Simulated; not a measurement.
# KPrTe2, PBE: a self-consistent calculation at fixed positions

Program: an electronic-structure code (development build), plane waves with its own PAW datasets. The cell is a known structure type with other elements put in, at an estimated volume. It was generated, and needn't be a real material.

## Input

Lengths are in Å, energies in eV and positions fractional. Keys for the starting density, mixing and convergence are left out.

```yaml
crystal:
  lattice:
    - [2.24452588, 3.88763009, 0.0]
    - [-2.24452588, 3.88763009, 0.0]
    - [0.0, -2.59175005, 8.23501748]
  atoms:
    - { symbol: K, position: [0.5, 0.5, 0.5] }
    - { symbol: Pr, position: [0.0, 0.0, 0.0], spin: 2, spin_axis: [1.0, 0.0, 0.0] }
    - { symbol: Te, position: [0.26353, 0.26353, 0.79059] }
    - { symbol: Te, position: [0.73647, 0.73647, 0.20941] }
kpoints:
  mp_grid: { grid: [5, 5, 3], shift: [0.0, 0.0, 0.0] }
magnetization:
  noncollinear: true
  spin_orbit: false
  spin_spiral: { q: [0.0, 0.0, 0.0] }
scf:
  occupations: { method: fermi_dirac }
hamiltonian:
  pseudopotentials: { kind: paw }
  xc: pbe
basis:
  ecutwfc: 420
```

## Result

- Free energy: -22437.8488 eV per cell, -5609.4622 eV per atom (its zero depends on the PAW datasets)
- Energy extrapolated to zero smearing: -22437.7684 eV per cell
- Valence electrons: 54
- k-points at the start of the run: 24
- Spin: spinor wavefunctions

Electrons near each atom are the smooth valence density's integral over a sphere (radii in Å: K 1.40, Pr 1.40, Te 1.40). The spheres may overlap, only waves up to 11 Å⁻¹ are summed, and the values aren't ionic charges. The spin moments are the program's own, under a smooth weight round each atom that overlaps its neighbours', so an atom can show some of a neighbour's spin and they needn't add up to the total. Each is in the spiral's frame at its atom.

| Atom | Electrons | Spin moment (x, y, z), μB |
|---|---|---|
| K 1 | 7.84 | 0.00, 0.00, 0.00 |
| Pr 2 | 10.41 | 1.92, 0.00, 0.00 |
| Te 3 | 14.24 | -0.03, 0.00, 0.00 |
| Te 4 | 14.24 | -0.03, 0.00, 0.00 |

Long-wave Fourier components of the smooth valence density, as its integral over the cell times exp(-iG·r), in electrons:

| h k l | d, Å | Re | Im |
|---|---|---|---|
| 0 0 1 | 8.235 | 10.7 | 0.00 |
| 0 0 2 | 4.117 | -6.50 | 0.00 |
| 1 0 0 | 3.840 | -0.58 | 0.00 |
| 1 1 -1 | 3.840 | -0.58 | 0.00 |
| 0 1 0 | 3.840 | -0.58 | 0.00 |
| 1 0 -1 | 3.708 | -8.79 | 0.00 |
| 0 1 -1 | 3.708 | -8.79 | 0.00 |
| 1 1 0 | 3.708 | -8.79 | 0.00 |
| 1 0 1 | 3.290 | 31.0 | 0.00 |
| 1 1 -2 | 3.290 | 31.0 | 0.00 |
| 0 1 1 | 3.290 | 31.0 | 0.00 |
| 1 0 -2 | 3.055 | -7.26 | 0.00 |
| 0 1 -2 | 3.055 | -7.26 | 0.00 |
| 1 1 1 | 3.055 | -7.26 | 0.00 |

This state isn't known to be the ground state. An open f shell has many self-consistent states, and a run often ends in a higher one.
